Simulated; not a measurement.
# Cd2P2S6, PBEsol: a self-consistent calculation at fixed positions

Program: an electronic-structure code (development build), plane waves with its own PAW datasets. The cell is strained, with displaced atoms. It was generated, and needn't be a real material.

## Input

Lengths are in Å, energies in eV and positions fractional. Keys for the starting density, mixing and convergence are left out.

```yaml
crystal:
  lattice:
    - [3.033655, 5.311524, -0.016354]
    - [-3.11985, 5.361289, -0.105735]
    - [-2.997821, 1.730105, 6.365901]
  atoms:
    - { symbol: Cd, position: [0.337333, 0.361044, 0.979916] }
    - { symbol: Cd, position: [0.667499, 0.65012, 0.994631] }
    - { symbol: P, position: [0.056229, 0.8968, 0.178725] }
    - { symbol: P, position: [0.93125, 0.101971, 0.843236] }
    - { symbol: S, position: [0.753088, 0.17766, 0.266089] }
    - { symbol: S, position: [0.083872, 0.504204, 0.249469] }
    - { symbol: S, position: [0.38708, 0.846632, 0.229471] }
    - { symbol: S, position: [0.202656, 0.864454, 0.748103] }
    - { symbol: S, position: [0.927457, 0.459494, 0.746434] }
    - { symbol: S, position: [0.586517, 0.179698, 0.755934] }
kpoints:
  mp_grid: { grid: [4, 4, 3], shift: [0.5, 0.5, 0.5] }
magnetization:
  spin_polarized: false
scf:
  occupations: { method: fermi_dirac }
  lower_state_search: "off"
hamiltonian:
  pseudopotentials: { kind: paw }
  xc: pbesol
basis:
  ecutwfc: 420
```

## Result

- Free energy: -23160.8806 eV per cell, -2316.0881 eV per atom (its zero depends on the PAW datasets)
- Energy extrapolated to zero smearing: -23160.8806 eV per cell
- Valence electrons: 86
- k-points at the start of the run: 24
- Spin: not polarised

Electrons near each atom are the smooth valence density's integral over a sphere (radii in Å: Cd 1.40, P 1.39, S 1.32). The spheres may overlap, only waves up to 11 Å⁻¹ are summed, and the values aren't ionic charges.

| Atom | Electrons |
|---|---|
| Cd 1 | 18.82 |
| Cd 2 | 18.75 |
| P 3 | 5.48 |
| P 4 | 5.88 |
| S 5 | 5.34 |
| S 6 | 5.29 |
| S 7 | 5.59 |
| S 8 | 5.58 |
| S 9 | 5.45 |
| S 10 | 5.57 |

Long-wave Fourier components of the smooth valence density, as its integral over the cell times exp(-iG·r), in electrons:

| h k l | d, Å | Re | Im |
|---|---|---|---|
| 0 0 1 | 6.428 | 39.8 | 2.67 |
| 1 1 0 | 5.172 | -4.08 | 0.35 |
| 1 0 0 | 5.122 | -9.04 | -0.18 |
| 0 1 1 | 5.121 | -11.7 | -0.02 |
| 0 1 0 | 4.763 | -14.9 | -1.25 |
| 1 1 1 | 4.624 | -9.33 | -0.51 |
| 1 0 -1 | 4.614 | -13.1 | 0.64 |
| 1 1 -1 | 3.618 | -8.58 | 0.68 |
| 1 0 1 | 3.588 | -14.3 | -0.79 |
| 0 1 2 | 3.523 | -14.1 | -0.50 |
| 0 0 2 | 3.214 | 8.72 | 4.58 |
| 0 1 -1 | 3.187 | -19.3 | 2.15 |
| 1 2 1 | 3.100 | 21.4 | -0.47 |
| 1 0 -2 | 3.097 | -16.5 | 2.92 |

This state isn't known to be the ground state.
